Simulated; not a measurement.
# Pr2Ni2As2O2, PBE: a self-consistent calculation at fixed positions

Program: an electronic-structure code (development build), plane waves with its own PAW datasets. The cell is a known structure type with other elements put in, then strained and with its atoms displaced. It was generated, and needn't be a real material.

## Input

Lengths are in Å, energies in eV and positions fractional. Keys for the starting density, mixing and convergence are left out.

```yaml
crystal:
  lattice:
    - [4.004772, 0.000926, -0.001736]
    - [0.000926, 4.003901, -0.001945]
    - [-0.003472, -0.003889, 8.006023]
  atoms:
    - { symbol: Pr, position: [0.256993, 0.237531, 0.126588] }
    - { symbol: Pr, position: [0.732023, 0.743374, 0.867305] }
    - { symbol: Ni, position: [0.748749, 0.2455, 0.493211] }
    - { symbol: Ni, position: [0.241052, 0.753107, 0.498261] }
    - { symbol: As, position: [0.259905, 0.26008, 0.679147] }
    - { symbol: As, position: [0.749828, 0.751892, 0.345355] }
    - { symbol: O, position: [0.73573, 0.270486, 0.001289] }
    - { symbol: O, position: [0.249427, 0.782977, 0.995838] }
kpoints:
  mp_grid: { grid: [5, 5, 3], shift: [0.0, 0.0, 0.5] }
magnetization:
  spin_polarized: false
scf:
  occupations: { method: fermi_dirac }
  lower_state_search: "off"
hamiltonian:
  pseudopotentials: { kind: paw }
  xc: pbe
basis:
  ecutwfc: 420
```

## Result

- Free energy: -36404.1280 eV per cell, -4550.5160 eV per atom (its zero depends on the PAW datasets)
- Energy extrapolated to zero smearing: -36403.7623 eV per cell
- Valence electrons: 104
- k-points at the start of the run: 38
- Spin: not polarised

Electrons near each atom are the smooth valence density's integral over a sphere (radii in Å: Pr 1.40, Ni 1.38, As 1.40, O 0.95). The spheres may overlap, only waves up to 11 Å⁻¹ are summed, and the values aren't ionic charges.

| Atom | Electrons |
|---|---|
| Pr 1 | 10.69 |
| Pr 2 | 10.66 |
| Ni 3 | 17.71 |
| Ni 4 | 17.70 |
| As 5 | 14.17 |
| As 6 | 14.33 |
| O 7 | 5.77 |
| O 8 | 5.79 |

Long-wave Fourier components of the smooth valence density, as its integral over the cell times exp(-iG·r), in electrons:

| h k l | d, Å | Re | Im |
|---|---|---|---|
| 0 0 1 | 8.006 | -21.4 | 0.56 |
| 1 0 0 | 4.005 | -1.69 | -0.02 |
| 0 1 0 | 4.004 | 0.81 | -0.04 |
| 0 0 2 | 4.003 | 28.0 | 3.62 |
| 1 0 -1 | 3.583 | -11.4 | -0.76 |
| 0 1 -1 | 3.582 | -8.41 | -0.41 |
| 1 0 1 | 3.580 | 8.21 | -2.73 |
| 0 1 1 | 3.580 | 8.61 | -3.12 |
| 1 0 -2 | 2.832 | 28.0 | 1.99 |
| 0 1 -2 | 2.832 | 27.5 | 2.08 |
| 1 1 0 | 2.832 | 5.57 | 0.27 |
| 1 -1 0 | 2.831 | -5.35 | -2.71 |
| 1 0 2 | 2.830 | -26.5 | 2.23 |
| 0 1 2 | 2.829 | -24.8 | 2.18 |

This state isn't known to be the ground state.
